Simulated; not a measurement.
# Hf4La2, a composed functional: a self-consistent calculation at fixed positions

Program: an electronic-structure code (development build), plane waves with its own PAW datasets. The cell is a known structure type with other elements put in, then strained and with its atoms displaced. It was generated, and needn't be a real material.

## Input

Lengths are in Å, energies in eV and positions fractional. Keys for the starting density, mixing and convergence are left out.

```yaml
crystal:
  lattice:
    - [4.063734, -0.063682, -0.008656]
    - [2.158208, -8.149605, -0.040812]
    - [0.008583, -0.018235, -4.102427]
  atoms:
    - { symbol: Hf, position: [0.445082, 0.114312, 0.746614] }
    - { symbol: Hf, position: [0.565433, 0.882296, 0.252446] }
    - { symbol: La, position: [0.099383, 0.791814, 0.749871] }
    - { symbol: La, position: [0.881416, 0.216703, 0.25187] }
    - { symbol: Hf, position: [0.747732, 0.500695, 0.747507] }
    - { symbol: Hf, position: [0.248189, 0.498092, 0.257791] }
kpoints:
  mp_grid: { grid: [5, 3, 5], shift: [0.5, 0.5, 0.5] }
magnetization:
  spin_polarized: false
scf:
  occupations: { method: gaussian, width: 0.0378 }
  lower_state_search: "off"
hamiltonian:
  pseudopotentials: { kind: paw }
  xc: { exchange: rpbe, correlation: lda }
basis:
  ecutwfc: 420
```

## Result

- Free energy: -75913.4978 eV per cell, -12652.2496 eV per atom (its zero depends on the PAW datasets)
- Energy extrapolated to zero smearing: -75913.4946 eV per cell
- Valence electrons: 126
- k-points at the start of the run: 38
- Spin: not polarised

Electrons near each atom are the smooth valence density's integral over a sphere (radii in Å: Hf 1.40, La 1.40). The spheres may overlap, only waves up to 11 Å⁻¹ are summed, and the values aren't ionic charges.

| Atom | Electrons |
|---|---|
| Hf 1 | 24.29 |
| Hf 2 | 24.30 |
| La 3 | 8.70 |
| La 4 | 8.70 |
| Hf 5 | 24.26 |
| Hf 6 | 24.26 |

Long-wave Fourier components of the smooth valence density, as its integral over the cell times exp(-iG·r), in electrons:

| h k l | d, Å | Re | Im |
|---|---|---|---|
| 0 1 0 | 8.115 | -7.95 | 0.08 |
| 0 0 1 | 4.102 | -2.19 | 0.02 |
| 0 2 0 | 4.057 | 34.8 | 1.02 |
| 1 1 0 | 3.970 | -28.9 | 1.18 |
| 1 0 0 | 3.912 | -28.4 | 1.81 |
| 0 1 1 | 3.674 | 15.8 | 0.68 |
| 0 1 -1 | 3.648 | -14.3 | -0.40 |
| 1 2 0 | 3.298 | -20.7 | 0.18 |
| 1 -1 0 | 3.201 | -19.8 | 0.38 |
| 0 2 1 | 2.897 | 29.7 | 1.02 |
| 0 2 -1 | 2.872 | -31.8 | -0.82 |
| 1 1 1 | 2.861 | 18.1 | 0.08 |
| 1 1 -1 | 2.844 | -17.0 | -1.25 |
| 1 0 1 | 2.833 | -15.9 | -0.01 |

This state isn't known to be the ground state.
